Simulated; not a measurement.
# NaO2Cu, a composed functional: a self-consistent calculation at fixed positions

Program: an electronic-structure code (development build), plane waves with its own PAW datasets. The cell is strained, with displaced atoms. It was generated, and needn't be a real material.

## Input

Lengths are in Å, energies in eV and positions fractional. Keys for the starting density, mixing and convergence are left out.

```yaml
crystal:
  lattice:
    - [-0.030016, 2.738934, -0.037868]
    - [3.222037, -1.404161, -0.026145]
    - [0.005117, 1.44233, -5.343722]
  atoms:
    - { symbol: Na, position: [0.464043, 0.498652, 0.508136] }
    - { symbol: O, position: [0.295687, 0.882753, 0.228601] }
    - { symbol: O, position: [0.630272, 0.120123, 0.779601] }
    - { symbol: Cu, position: [0.99741, 0.016425, 0.009311] }
kpoints:
  mp_grid: { grid: [5, 4, 2], shift: [0, 0, 0] }
magnetization:
  spin_polarized: false
scf:
  occupations: { method: fermi_dirac }
hamiltonian:
  pseudopotentials: { kind: paw }
  xc: { exchange: pbe, correlation: pbe, exx: { coeff: 0.084 } }
basis:
  ecutwfc: 420
```

## Result

The hybrid ran on the mesh above. Its free energy and density were then corrected to a 7×6×4 mesh, by adding the change that a PBE run showed between the two meshes.

- Free energy: -9244.8596 eV per cell, -2311.2149 eV per atom (its zero depends on the PAW datasets)
- Valence electrons: 40
- k-points at the start of the run: 22
- Spin: not polarised

Electrons near each atom are the smooth valence density's integral over a sphere (radii in Å: Na 1.40, O 0.95, Cu 1.40). The spheres may overlap, only waves up to 11 Å⁻¹ are summed, and the values aren't ionic charges.

| Atom | Electrons |
|---|---|
| Na 1 | 8.45 |
| O 2 | 5.65 |
| O 3 | 5.66 |
| Cu 4 | 19.71 |

Long-wave Fourier components of the smooth valence density, as its integral over the cell times exp(-iG·r), in electrons:

| h k l | d, Å | Re | Im |
|---|---|---|---|
| 0 0 1 | 5.322 | 10.9 | -0.63 |
| 0 1 0 | 3.206 | 14.7 | -1.64 |
| 0 1 1 | 2.769 | 26.7 | -2.73 |
| 0 1 -1 | 2.724 | 15.5 | -0.30 |
| 0 0 2 | 2.661 | 11.9 | -1.83 |
| 1 -1 1 | 2.479 | 3.64 | -0.95 |
| 1 -1 0 | 2.459 | 11.8 | 1.10 |
| 1 0 1 | 2.450 | 12.0 | -0.97 |
| 1 0 0 | 2.414 | 3.38 | -2.00 |
| 1 -1 2 | 2.083 | 22.3 | 1.65 |
| 1 0 2 | 2.075 | 7.42 | -1.62 |
| 0 1 2 | 2.066 | 2.86 | -1.82 |
| 1 -1 -1 | 2.046 | 7.03 | 0.87 |
| 0 1 -2 | 2.030 | 0.59 | -0.67 |

This state isn't known to be the ground state.
